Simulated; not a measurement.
# O6H6Gd, r2SCAN: a self-consistent calculation at fixed positions

Program: an electronic-structure code (development build), plane waves with its own PAW datasets. The cell is a crystal's, with a point defect. It was generated, and needn't be a real material.

## Input

Lengths are in Å, energies in eV and positions fractional. Keys for the starting density, mixing and convergence are left out.

```yaml
crystal:
  lattice:
    - [3.170049, 5.329648, -0.246716]
    - [-3.347131, 5.431886, -0.009511]
    - [-0.136086, -0.08487, 3.59355]
  atoms:
    - { symbol: O, position: [0.387651, 0.923574, 0.284047] }
    - { symbol: O, position: [0.088733, 0.324331, 0.740465] }
    - { symbol: O, position: [0.685972, 0.39722, 0.243665] }
    - { symbol: O, position: [0.60551, 0.088717, 0.740453] }
    - { symbol: O, position: [0.917874, 0.702515, 0.253758] }
    - { symbol: O, position: [0.302393, 0.589082, 0.72572] }
    - { symbol: H, position: [0.294191, 0.854829, 0.254124] }
    - { symbol: H, position: [0.136006, 0.116964, 0.727559] }
    - { symbol: H, position: [0.859861, 0.262048, 0.239697] }
    - { symbol: H, position: [0.726621, 0.136779, 0.74272] }
    - { symbol: H, position: [0.877363, 0.844936, 0.265197] }
    - { symbol: H, position: [0.122979, 0.754141, 0.74721] }
    - { symbol: Gd, position: [0.688592, 0.664475, 0.729052] }
kpoints:
  mp_grid: { grid: [4, 3, 5], shift: [0.0, 0.0, 0.0] }
magnetization:
  spin_polarized: false
scf:
  occupations: { method: gaussian, width: 0.0183 }
  lower_state_search: standard
hamiltonian:
  pseudopotentials: { kind: paw }
  xc: r2scan
total_charge: 1
basis:
  ecutwfc: 500
```

## Result

- Free energy: -12839.2028 eV per cell, -987.6310 eV per atom (its zero depends on the PAW datasets)
- Energy extrapolated to zero smearing: -12839.2015 eV per cell
- Valence electrons: 59
- k-points at the start of the run: 31
- Spin: not polarised

Electrons near each atom are the smooth valence density's integral over a sphere (radii in Å: O 0.95, H 0.66, Gd 1.40). The spheres may overlap, only waves up to 11 Å⁻¹ are summed, and the values aren't ionic charges.

| Atom | Electrons |
|---|---|
| O 1 | 5.77 |
| O 2 | 5.34 |
| O 3 | 5.61 |
| O 4 | 5.58 |
| O 5 | 5.88 |
| O 6 | 5.36 |
| H 7 | 1.34 |
| H 8 | 0.60 |
| H 9 | 0.91 |
| H 10 | 1.14 |
| H 11 | 1.52 |
| H 12 | 0.72 |
| Gd 13 | 15.54 |

Long-wave Fourier components of the smooth valence density, as its integral over the cell times exp(-iG·r), in electrons:

| h k l | d, Å | Re | Im |
|---|---|---|---|
| 0 1 0 | 5.650 | -9.34 | 12.3 |
| 1 0 0 | 5.479 | -6.96 | 13.0 |
| 1 1 0 | 5.374 | -10.7 | -9.78 |
| 0 0 1 | 3.583 | -4.00 | 11.3 |
| 1 -1 0 | 3.250 | 0.29 | -2.51 |
| 1 2 0 | 3.185 | 0.17 | -2.25 |
| 1 0 -1 | 3.128 | 3.40 | 4.02 |
| 2 1 0 | 3.092 | -0.09 | -1.13 |
| 0 1 1 | 3.082 | -0.69 | -7.96 |
| 1 1 -1 | 3.051 | 1.26 | 8.27 |
| 0 1 -1 | 2.973 | 0.80 | 4.09 |
| 1 1 1 | 2.916 | 1.05 | -5.40 |
| 1 0 1 | 2.884 | -0.68 | -3.57 |
| 0 2 0 | 2.825 | -4.86 | -7.50 |

This state isn't known to be the ground state.
